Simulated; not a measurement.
# Te2Cu3O6Br2, PBE +U: a self-consistent calculation at fixed positions

Program: an electronic-structure code (development build), plane waves with its own PAW datasets. The cell matches entry 1535050 of the Crystallography Open Database, at 1.009 times its volume per atom.

## Input

Lengths are in Å, energies in eV and positions fractional. Keys for the starting density, mixing and convergence are left out.

```yaml
crystal:
  lattice:
    - [-8.22441665, 0.0, 0.0]
    - [-1.39670352, -3.14843536, 4.45963399]
    - [-1.39670352, 3.14843536, 4.45963399]
  atoms:
    - { symbol: Te, position: [0.76057, 0.66206, 0.66206] }
    - { symbol: Te, position: [0.23943, 0.33794, 0.33794] }
    - { symbol: Cu, position: [0.64117, 0.08294, 0.08294], spin: 1.0 }
    - { symbol: Cu, position: [0.35883, 0.91706, 0.91706], spin: 1.0 }
    - { symbol: O, position: [0.6325, 0.3858, 0.779] }
    - { symbol: O, position: [0.3675, 0.221, 0.6142] }
    - { symbol: O, position: [0.3675, 0.6142, 0.221] }
    - { symbol: O, position: [0.6325, 0.779, 0.3858] }
    - { symbol: Cu, position: [0.5, 0.5, 0.5], spin: -1.0 }
    - { symbol: O, position: [0.3717, 0.1405, 0.1405] }
    - { symbol: O, position: [0.6283, 0.8595, 0.8595] }
    - { symbol: Br, position: [0.86042, 0.21243, 0.21243] }
    - { symbol: Br, position: [0.13958, 0.78757, 0.78757] }
kpoints:
  mp_grid: { grid: [3, 4, 4], shift: [0.0, 0.0, 0.0] }
magnetization:
  spin_polarized: true
scf:
  occupations: { method: fermi_dirac }
  lower_state_search: "off"
hamiltonian:
  pseudopotentials: { kind: paw }
  xc: pbe
  hubbard:
    projectors: all-electron-ortho-atomic
    sites: [{ species: Cu, l: d, u: 7.33, j: 0.99 }]
basis:
  ecutwfc: 420
```

## Result

- Free energy: -42797.2494 eV per cell, -3292.0961 eV per atom (its zero depends on the PAW datasets)
- Energy extrapolated to zero smearing: -42797.2487 eV per cell
- Valence electrons: 139
- k-points at the start of the run: 17
- Spin: collinear
- Total spin moment of the cell: about 1.0 μB

Electrons near each atom are the smooth valence density's integral over a sphere (radii in Å: Te 1.40, Cu 1.40, O 0.95, Br 1.40). The spheres may overlap, only waves up to 11 Å⁻¹ are summed, and the values aren't ionic charges. The spin moments are the program's own, from other spheres that don't overlap.

| Atom | Electrons | Spin moment, μB |
|---|---|---|
| Te 1 | 14.69 | 0.00 |
| Te 2 | 14.69 | 0.00 |
| Cu 3 | 18.81 | 0.64 |
| Cu 4 | 18.81 | 0.64 |
| O 5 | 5.76 | 0.01 |
| O 6 | 5.76 | 0.01 |
| O 7 | 5.76 | 0.01 |
| O 8 | 5.76 | 0.01 |
| Cu 9 | 18.92 | -0.62 |
| O 10 | 5.74 | 0.04 |
| O 11 | 5.74 | 0.04 |
| Br 12 | 6.08 | 0.05 |
| Br 13 | 6.08 | 0.05 |

Long-wave Fourier components of the smooth valence density, as its integral over the cell times exp(-iG·r), in electrons:

| h k l | d, Å | Re | Im |
|---|---|---|---|
| 1 0 0 | 7.848 | -54.7 | 0.00 |
| 0 0 1 | 5.144 | 2.36 | 0.00 |
| 0 1 0 | 5.144 | 2.36 | 0.00 |
| 1 0 1 | 4.689 | -10.6 | 0.00 |
| 1 1 0 | 4.689 | -10.6 | 0.00 |
| 1 1 1 | 4.497 | 13.6 | 0.00 |
| 0 1 1 | 4.460 | 22.7 | 0.00 |
| 1 0 -1 | 3.998 | 6.92 | 0.00 |
| 1 -1 0 | 3.998 | 6.92 | 0.00 |
| 2 0 0 | 3.924 | -16.4 | 0.00 |
| 2 1 1 | 3.512 | -5.46 | 0.00 |
| 1 -1 -1 | 3.459 | -81.4 | 0.00 |
| 2 0 1 | 3.417 | -9.88 | 0.00 |
| 2 1 0 | 3.417 | -9.88 | 0.00 |

This state isn't known to be the ground state.
